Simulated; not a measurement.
# RhSe2, PBE: a self-consistent calculation at fixed positions

Program: an electronic-structure code (development build), plane waves with its own PAW datasets. The cell is a known structure type with other elements put in, at an estimated volume. It was generated, and needn't be a real material.

## Input

Lengths are in Å, energies in eV and positions fractional. Keys for the starting density, mixing and convergence are left out.

```yaml
crystal:
  lattice:
    - [3.736555, 0.0, 0.0]
    - [-1.868278, 3.235953, 0.0]
    - [0.0, 0.0, 5.079067]
  atoms:
    - { symbol: Rh, position: [0.0, 0.0, 0.0] }
    - { symbol: Se, position: [0.33333, 0.66667, 0.25] }
    - { symbol: Se, position: [0.66667, 0.33333, 0.75] }
kpoints:
  mp_grid: { grid: [6, 6, 4], shift: [0.0, 0.0, 0.0] }
magnetization:
  spin_polarized: false
scf:
  occupations: { method: fermi_dirac }
  lower_state_search: "off"
hamiltonian:
  pseudopotentials: { kind: paw }
  xc: pbe
basis:
  ecutwfc: 420
```

## Result

- Free energy: -17342.1689 eV per cell, -5780.7230 eV per atom (its zero depends on the PAW datasets)
- Energy extrapolated to zero smearing: -17342.1332 eV per cell
- Valence electrons: 49
- k-points at the start of the run: 24
- Spin: not polarised

Electrons near each atom are the smooth valence density's integral over a sphere (radii in Å: Rh 1.40, Se 1.40). The spheres may overlap, only waves up to 11 Å⁻¹ are summed, and the values aren't ionic charges.

| Atom | Electrons |
|---|---|
| Rh 1 | 16.40 |
| Se 2 | 15.00 |
| Se 3 | 15.00 |

Long-wave Fourier components of the smooth valence density, as the integral over the cell of the density times exp(-iG·r), in electrons:

| h k l | d, Å | Re | Im |
|---|---|---|---|
| 0 0 1 | 5.079 | 14.2 | 0.00 |
| 0 1 1 | 2.729 | 27.3 | 0.00 |
| 0 1 -1 | 2.729 | -7.79 | 0.00 |
| 1 0 1 | 2.729 | -7.79 | 0.00 |
| 1 0 -1 | 2.729 | 27.3 | 0.00 |
| 1 -1 1 | 2.729 | 27.3 | 0.00 |
| 1 -1 -1 | 2.729 | -7.79 | 0.00 |
| 0 0 2 | 2.539 | -10.1 | 0.00 |
| 1 0 2 | 1.998 | 14.4 | 0.00 |
| 1 0 -2 | 1.998 | 14.4 | 0.00 |
| 1 -1 2 | 1.998 | 14.4 | 0.00 |
| 1 -1 -2 | 1.998 | 14.4 | 0.00 |
| 0 1 2 | 1.998 | 14.4 | 0.00 |
| 0 1 -2 | 1.998 | 14.4 | 0.00 |

This state isn't known to be the ground state.
